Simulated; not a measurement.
# SnAu2, PBE: a self-consistent calculation at fixed positions

Program: an electronic-structure code (development build), plane waves with its own PAW datasets. The system is an isolated atom, molecule or cluster in a periodic box.

## Input

Lengths are in Å, energies in eV and positions fractional. Keys for the starting density, mixing and convergence are left out.

```yaml
crystal:
  lattice:
    - [11.924528, 0.0, 0.0]
    - [0.0, 13.642291, 0.0]
    - [0.0, 0.0, 10.62115]
  atoms:
    - { symbol: Sn, position: [0.414274933, 0.451637464, 0.534887154] }
    - { symbol: Au, position: [0.497390324, 0.637888288, 0.528642845] }
    - { symbol: Au, position: [0.585725067, 0.362111712, 0.465112846] }
kpoints:
  mp_grid: { grid: [1, 1, 1], shift: [0.0, 0.0, 0.0] }
magnetization:
  spin_polarized: false
scf:
  occupations: { method: fermi_dirac }
  lower_state_search: "off"
hamiltonian:
  pseudopotentials: { kind: paw }
  xc: pbe
basis:
  ecutwfc: 420
```

## Result

- Free energy: -32319.4137 eV per cell, -10773.1379 eV per atom (its zero depends on the PAW datasets)
- Energy extrapolated to zero smearing: -32319.4133 eV per cell
- Valence electrons: 52
- k-points at the start of the run: 1
- Spin: not polarised

Electrons near each atom are the smooth valence density's integral over a sphere (radii in Å: Sn 1.40, Au 1.40). The spheres may overlap, only waves up to 11 Å⁻¹ are summed, and the values aren't ionic charges.

| Atom | Electrons |
|---|---|
| Sn 1 | 12.11 |
| Au 2 | 17.69 |
| Au 3 | 17.77 |

Long-wave Fourier components of the smooth valence density, as its integral over the cell times exp(-iG·r), in electrons:

| h k l | d, Å | Re | Im |
|---|---|---|---|
| 0 1 0 | 13.642 | -36.9 | -3.93 |
| 1 0 0 | 11.925 | -45.7 | 2.37 |
| 0 0 1 | 10.621 | -48.6 | 2.17 |
| 1 1 0 | 8.978 | 37.4 | 1.77 |
| 1 -1 0 | 8.978 | 26.9 | -0.91 |
| 0 1 1 | 8.381 | 30.0 | 1.37 |
| 0 1 -1 | 8.381 | 39.0 | 5.77 |
| 1 0 1 | 7.931 | 46.2 | -4.43 |
| 1 0 -1 | 7.931 | 39.3 | -0.06 |
| 1 1 1 | 6.857 | -33.5 | -1.28 |
| 1 1 -1 | 6.857 | -36.6 | -1.82 |
| 1 -1 1 | 6.857 | -31.9 | 4.64 |
| 1 -1 -1 | 6.857 | -18.5 | -3.09 |
| 0 2 0 | 6.821 | 4.48 | 6.77 |

This state isn't known to be the ground state.
